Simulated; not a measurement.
# Nb3Mn3Ge3, PBEsol: a self-consistent calculation at fixed positions

Program: an electronic-structure code (development build), plane waves with its own PAW datasets. The cell is strained, with displaced atoms. It was generated, and needn't be a real material.

## Input

Lengths are in Å, energies in eV and positions fractional. Keys for the starting density, mixing and convergence are left out.

```yaml
crystal:
  lattice:
    - [6.521591, 0.071448, 0.081383]
    - [-3.19892, 5.819217, -0.004436]
    - [0.045184, 0.023243, 3.532447]
  atoms:
    - { symbol: Nb, position: [0.563625, 0.025639, 0.487876] }
    - { symbol: Nb, position: [0.406771, 0.442424, 0.453199] }
    - { symbol: Nb, position: [0.984691, 0.571495, 0.483312] }
    - { symbol: Mn, position: [0.263064, 0.964796, 0.073698] }
    - { symbol: Mn, position: [0.719492, 0.705889, 0.008966] }
    - { symbol: Mn, position: [0.02073, 0.229266, 0.972625] }
    - { symbol: Ge, position: [0.337757, 0.678204, 0.995285] }
    - { symbol: Ge, position: [0.677061, 0.347617, 0.051169] }
    - { symbol: Ge, position: [0.968956, 0.968571, 0.47551] }
kpoints:
  mp_grid: { grid: [3, 3, 5], shift: [0.5, 0.0, 0.0] }
magnetization:
  spin_polarized: false
scf:
  occupations: { method: fermi_dirac }
  lower_state_search: "off"
hamiltonian:
  pseudopotentials: { kind: paw }
  xc: pbesol
basis:
  ecutwfc: 420
```

## Result

- Free energy: -37853.5448 eV per cell, -4205.9494 eV per atom (its zero depends on the PAW datasets)
- Energy extrapolated to zero smearing: -37853.3761 eV per cell
- Valence electrons: 126
- k-points at the start of the run: 23
- Spin: not polarised

Electrons near each atom are the smooth valence density's integral over a sphere (radii in Å: Nb 1.40, Mn 1.40, Ge 1.40). The spheres may overlap, only waves up to 11 Å⁻¹ are summed, and the values aren't ionic charges.

| Atom | Electrons |
|---|---|
| Nb 1 | 11.48 |
| Nb 2 | 11.52 |
| Nb 3 | 11.43 |
| Mn 4 | 15.07 |
| Mn 5 | 15.02 |
| Mn 6 | 14.63 |
| Ge 7 | 13.79 |
| Ge 8 | 13.75 |
| Ge 9 | 13.45 |

Long-wave Fourier components of the smooth valence density, as its integral over the cell times exp(-iG·r), in electrons:

| h k l | d, Å | Re | Im |
|---|---|---|---|
| 0 1 0 | 5.854 | 1.70 | 5.19 |
| 1 0 0 | 5.748 | 1.73 | 0.28 |
| 1 -1 0 | 5.645 | 3.55 | -2.10 |
| 0 0 1 | 3.531 | 19.6 | -12.3 |
| 1 1 0 | 3.380 | 12.4 | -13.1 |
| 1 -2 0 | 3.317 | -0.34 | -7.53 |
| 2 -1 0 | 3.260 | 18.1 | 12.7 |
| 1 0 1 | 3.047 | -7.66 | 1.54 |
| 0 1 1 | 3.040 | -5.44 | -0.31 |
| 1 -1 1 | 3.015 | -12.0 | 1.03 |
| 0 1 -1 | 3.007 | -6.32 | 3.69 |
| 1 -1 -1 | 2.973 | 6.03 | 0.39 |
| 1 0 -1 | 2.972 | -4.87 | -5.39 |
| 0 2 0 | 2.927 | 5.64 | -1.43 |

This state isn't known to be the ground state.
